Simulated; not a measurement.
# H6Cs2Be2, r2SCAN: a self-consistent calculation at fixed positions

Program: an electronic-structure code (development build), plane waves with its own PAW datasets. The cell is strained, with displaced atoms. It was generated, and needn't be a real material.

## Input

Lengths are in Å, energies in eV and positions fractional. Keys for the starting density, mixing and convergence are left out.

```yaml
crystal:
  lattice:
    - [5.145098, -0.014296, -0.025621]
    - [-0.01665, 5.871447, 0.029726]
    - [-2.48076, 0.044159, 7.47863]
  atoms:
    - { symbol: H, position: [0.908072, 0.252615, 0.646028] }
    - { symbol: H, position: [0.115984, 0.750741, 0.379965] }
    - { symbol: Cs, position: [0.15753, 0.737329, 0.767921] }
    - { symbol: Cs, position: [0.80143, 0.269675, 0.222127] }
    - { symbol: H, position: [0.704801, 0.461174, 0.824855] }
    - { symbol: H, position: [0.312614, 0.968877, 0.193429] }
    - { symbol: H, position: [0.329363, 0.531782, 0.174788] }
    - { symbol: H, position: [0.688979, 0.061545, 0.834546] }
    - { symbol: Be, position: [0.722263, 0.228274, 0.742456] }
    - { symbol: Be, position: [0.252026, 0.744892, 0.236686] }
kpoints:
  mp_grid: { grid: [4, 3, 3], shift: [0.0, 0.0, 0.5] }
magnetization:
  spin_polarized: false
scf:
  occupations: { method: fermi_dirac }
  lower_state_search: "off"
hamiltonian:
  pseudopotentials: { kind: paw }
  xc: r2scan
basis:
  ecutwfc: 500
```

## Result

- Free energy: -11655.3997 eV per cell, -1165.5400 eV per atom (its zero depends on the PAW datasets)
- Energy extrapolated to zero smearing: -11655.3997 eV per cell
- Valence electrons: 28
- k-points at the start of the run: 19
- Spin: not polarised

Electrons near each atom are the smooth valence density's integral over a sphere (radii in Å: H 0.66, Cs 1.40, Be 1.31). The spheres may overlap, only waves up to 11 Å⁻¹ are summed, and the values aren't ionic charges.

| Atom | Electrons |
|---|---|
| H 1 | 0.70 |
| H 2 | 0.67 |
| Cs 3 | 6.68 |
| Cs 4 | 6.68 |
| H 5 | 0.67 |
| H 6 | 0.70 |
| H 7 | 0.69 |
| H 8 | 0.76 |
| Be 9 | 2.27 |
| Be 10 | 2.07 |

Long-wave Fourier components of the smooth valence density, as its integral over the cell times exp(-iG·r), in electrons:

| h k l | d, Å | Re | Im |
|---|---|---|---|
| 0 0 1 | 7.466 | 2.62 | 0.12 |
| 0 1 0 | 5.871 | -1.23 | -0.18 |
| 1 0 0 | 4.875 | 4.83 | 0.60 |
| 1 0 -1 | 4.853 | -4.56 | -0.92 |
| 0 1 1 | 4.638 | -6.41 | -0.24 |
| 0 1 -1 | 4.593 | 5.88 | -0.77 |
| 1 -1 -1 | 3.757 | -3.00 | -0.15 |
| 1 -1 0 | 3.755 | -11.8 | -1.19 |
| 1 1 0 | 3.747 | 11.0 | 0.79 |
| 0 0 2 | 3.733 | -12.4 | -0.39 |
| 1 1 -1 | 3.725 | 4.59 | 0.45 |
| 1 0 1 | 3.591 | 0.47 | 1.66 |
| 1 0 -2 | 3.564 | -3.03 | -0.40 |
| 0 1 2 | 3.164 | -2.18 | 0.43 |

This state isn't known to be the ground state.
